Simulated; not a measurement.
# Sc3SnB, PBEsol: a self-consistent calculation at fixed positions

Program: an electronic-structure code (development build), plane waves with its own PAW datasets. The cell is strained, with displaced atoms. It was generated, and needn't be a real material.

## Input

Lengths are in Å, energies in eV and positions fractional. Keys for the starting density, mixing and convergence are left out.

```yaml
crystal:
  lattice:
    - [4.58175, 0.100572, -0.018161]
    - [0.100572, 4.525615, 0.06404]
    - [-0.018161, 0.06404, 4.548453]
  atoms:
    - { symbol: Sc, position: [0.997442, 0.497854, 0.522122] }
    - { symbol: Sc, position: [0.505673, 0.023811, 0.506833] }
    - { symbol: Sc, position: [0.503036, 0.49418, 0.99869] }
    - { symbol: Sn, position: [0.983044, 0.992582, 0.001059] }
    - { symbol: B, position: [0.52724, 0.493317, 0.497644] }
kpoints:
  mp_grid: { grid: [4, 4, 4], shift: [0.0, 0.0, 0.0] }
magnetization:
  spin_polarized: false
scf:
  occupations: { method: fermi_dirac, width: 0.0213 }
  lower_state_search: "off"
hamiltonian:
  pseudopotentials: { kind: paw }
  xc: pbesol
basis:
  ecutwfc: 420
```

## Result

- Free energy: -12439.3956 eV per cell, -2487.8791 eV per atom (its zero depends on the PAW datasets)
- Energy extrapolated to zero smearing: -12439.3940 eV per cell
- Valence electrons: 50
- k-points at the start of the run: 36
- Spin: not polarised

Electrons near each atom are the smooth valence density's integral over a sphere (radii in Å: Sc 1.40, Sn 1.40, B 1.15). The spheres may overlap, only waves up to 11 Å⁻¹ are summed, and the values aren't ionic charges.

| Atom | Electrons |
|---|---|
| Sc 1 | 9.73 |
| Sc 2 | 9.76 |
| Sc 3 | 9.72 |
| Sn 4 | 12.36 |
| B 5 | 3.06 |

Long-wave Fourier components of the smooth valence density, as its integral over the cell times exp(-iG·r), in electrons:

| h k l | d, Å | Re | Im |
|---|---|---|---|
| 1 0 0 | 4.578 | 0.08 | 2.19 |
| 0 0 1 | 4.547 | 0.19 | 1.49 |
| 0 1 0 | 4.521 | 0.01 | -1.29 |
| 1 1 0 | 3.291 | 3.84 | 2.31 |
| 0 1 1 | 3.253 | 3.87 | 0.62 |
| 1 0 -1 | 3.241 | 3.78 | -0.15 |
| 1 0 1 | 3.212 | 3.70 | 0.93 |
| 0 1 -1 | 3.161 | 3.61 | 2.05 |
| 1 -1 0 | 3.148 | 3.62 | -1.02 |
| 1 1 1 | 2.684 | 23.0 | -0.57 |
| 1 1 -1 | 2.648 | 22.7 | 1.51 |
| 1 -1 -1 | 2.620 | 22.6 | 2.07 |
| 1 -1 1 | 2.557 | 22.1 | 0.01 |
| 2 0 0 | 2.289 | 21.2 | 0.58 |

This state isn't known to be the ground state.
